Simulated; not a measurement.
# Ti2F10Ga2, r2SCAN: a self-consistent calculation at fixed positions

Program: an electronic-structure code (development build), plane waves with its own PAW datasets. The cell is a known structure type with other elements put in, then strained and with its atoms displaced. It was generated, and needn't be a real material.

## Input

Lengths are in Å, energies in eV and positions fractional. Keys for the starting density, mixing and convergence are left out.

```yaml
crystal:
  lattice:
    - [2.86209, 3.072915, 3.434066]
    - [2.871195, -3.225674, 3.571518]
    - [3.371135, 0.140259, -7.123416]
  atoms:
    - { symbol: Ti, position: [0.002201, 0.9986, 0.997067] }
    - { symbol: Ti, position: [0.999849, 0.996611, 0.49873] }
    - { symbol: F, position: [0.90882, 0.093796, 0.750352] }
    - { symbol: F, position: [0.089007, 0.908433, 0.247581] }
    - { symbol: F, position: [0.715139, 0.306465, 0.4701] }
    - { symbol: F, position: [0.693721, 0.284142, 0.030851] }
    - { symbol: F, position: [0.293512, 0.685187, 0.528668] }
    - { symbol: F, position: [0.30776, 0.713388, 0.969237] }
    - { symbol: F, position: [0.75415, 0.785926, 0.380258] }
    - { symbol: F, position: [0.209377, 0.250125, 0.118404] }
    - { symbol: F, position: [0.2414, 0.214632, 0.618779] }
    - { symbol: F, position: [0.789625, 0.751277, 0.879003] }
    - { symbol: Ga, position: [0.547756, 0.446378, 0.748897] }
    - { symbol: Ga, position: [0.459946, 0.534376, 0.245126] }
kpoints:
  mp_grid: { grid: [4, 4, 3], shift: [0.0, 0.0, 0.0] }
magnetization:
  spin_polarized: false
scf:
  occupations: { method: fermi_dirac }
  lower_state_search: "off"
hamiltonian:
  pseudopotentials: { kind: paw }
  xc: r2scan
basis:
  ecutwfc: 500
```

## Result

- Free energy: -20698.9176 eV per cell, -1478.4941 eV per atom (its zero depends on the PAW datasets)
- Energy extrapolated to zero smearing: -20698.8692 eV per cell
- Valence electrons: 120
- k-points at the start of the run: 26
- Spin: not polarised

Electrons near each atom are the smooth valence density's integral over a sphere (radii in Å: Ti 1.40, F 0.96, Ga 1.40). The spheres may overlap, only waves up to 11 Å⁻¹ are summed, and the values aren't ionic charges.

| Atom | Electrons |
|---|---|
| Ti 1 | 11.79 |
| Ti 2 | 11.72 |
| F 3 | 6.76 |
| F 4 | 6.74 |
| F 5 | 6.73 |
| F 6 | 6.75 |
| F 7 | 6.72 |
| F 8 | 6.74 |
| F 9 | 6.74 |
| F 10 | 6.74 |
| F 11 | 6.74 |
| F 12 | 6.73 |
| Ga 13 | 11.66 |
| Ga 14 | 11.66 |

Long-wave Fourier components of the smooth valence density, as its integral over the cell times exp(-iG·r), in electrons:

| h k l | d, Å | Re | Im |
|---|---|---|---|
| 0 0 1 | 7.119 | 0.33 | 0.10 |
| 0 1 0 | 5.039 | 3.66 | -1.19 |
| 1 0 0 | 4.938 | 4.50 | 0.58 |
| 0 1 -1 | 4.804 | -8.42 | -0.27 |
| 1 0 -1 | 4.607 | 8.33 | -0.59 |
| 1 1 -1 | 4.466 | 0.05 | -0.09 |
| 1 1 0 | 4.089 | 50.4 | 0.78 |
| 1 0 1 | 3.667 | -6.86 | -0.12 |
| 0 1 1 | 3.654 | 7.18 | 0.39 |
| 0 0 2 | 3.559 | 8.24 | -0.36 |
| 1 1 -2 | 3.537 | 9.67 | -0.18 |
| 0 1 -2 | 3.396 | 41.0 | -0.02 |
| 1 0 -2 | 3.284 | 40.1 | -1.62 |
| 1 -1 0 | 3.147 | 38.2 | -0.70 |

This state isn't known to be the ground state.
